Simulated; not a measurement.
# AsCd3, a composed functional: a self-consistent calculation at fixed positions

Program: an electronic-structure code (development build), plane waves with its own PAW datasets. The cell is a known structure type with other elements put in, at an estimated volume. It was generated, and needn't be a real material.

## Input

Lengths are in Å, energies in eV and positions fractional. Keys for the starting density, mixing and convergence are left out.

```yaml
crystal:
  lattice:
    - [3.056852, 0.0, 0.0]
    - [0.0, 4.906411, 0.0]
    - [0.0, 0.0, 5.29868]
  atoms:
    - { symbol: As, position: [0.0, 0.0, 0.97512] }
    - { symbol: Cd, position: [0.5, 0.0, 0.5] }
    - { symbol: Cd, position: [0.0, 0.5, 0.64808] }
    - { symbol: Cd, position: [0.5, 0.5, 0.16016] }
kpoints:
  mp_grid: { grid: [6, 4, 4], shift: [0.0, 0.0, 0.5] }
magnetization:
  spin_polarized: false
scf:
  occupations: { method: fermi_dirac }
  lower_state_search: "off"
hamiltonian:
  pseudopotentials: { kind: paw }
  xc: { exchange: { slater: 0.13, rpw86: 0.87 }, correlation: pbe }
basis:
  ecutwfc: 420
```

## Result

- Free energy: -29679.6446 eV per cell, -7419.9111 eV per atom (its zero depends on the PAW datasets)
- Energy extrapolated to zero smearing: -29679.6118 eV per cell
- Valence electrons: 75
- k-points at the start of the run: 24
- Spin: not polarised

Electrons near each atom are the smooth valence density's integral over a sphere (radii in Å: As 1.40, Cd 1.40). The spheres may overlap, only waves up to 11 Å⁻¹ are summed, and the values aren't ionic charges.

| Atom | Electrons |
|---|---|
| As 1 | 13.88 |
| Cd 2 | 18.80 |
| Cd 3 | 18.80 |
| Cd 4 | 18.77 |

Long-wave Fourier components of the smooth valence density, as its integral over the cell times exp(-iG·r), in electrons:

| h k l | d, Å | Re | Im |
|---|---|---|---|
| 0 0 1 | 5.299 | -5.62 | 1.26 |
| 0 1 0 | 4.906 | -4.28 | 0.00 |
| 0 1 1 | 3.600 | -2.99 | 2.38 |
| 0 1 -1 | 3.600 | -2.99 | -2.38 |
| 1 0 0 | 3.057 | -3.45 | 0.00 |
| 0 0 2 | 2.649 | 12.3 | -20.0 |
| 1 0 1 | 2.648 | 7.47 | 21.6 |
| 1 0 -1 | 2.648 | 7.47 | -21.6 |
| 1 1 0 | 2.595 | -2.98 | 0.00 |
| 1 -1 0 | 2.595 | -2.98 | 0.00 |
| 0 2 0 | 2.453 | 43.0 | 0.00 |
| 0 1 2 | 2.331 | 26.5 | 22.9 |
| 0 1 -2 | 2.331 | 26.5 | -22.9 |
| 1 1 1 | 2.330 | 31.4 | -16.7 |

This state isn't known to be the ground state.
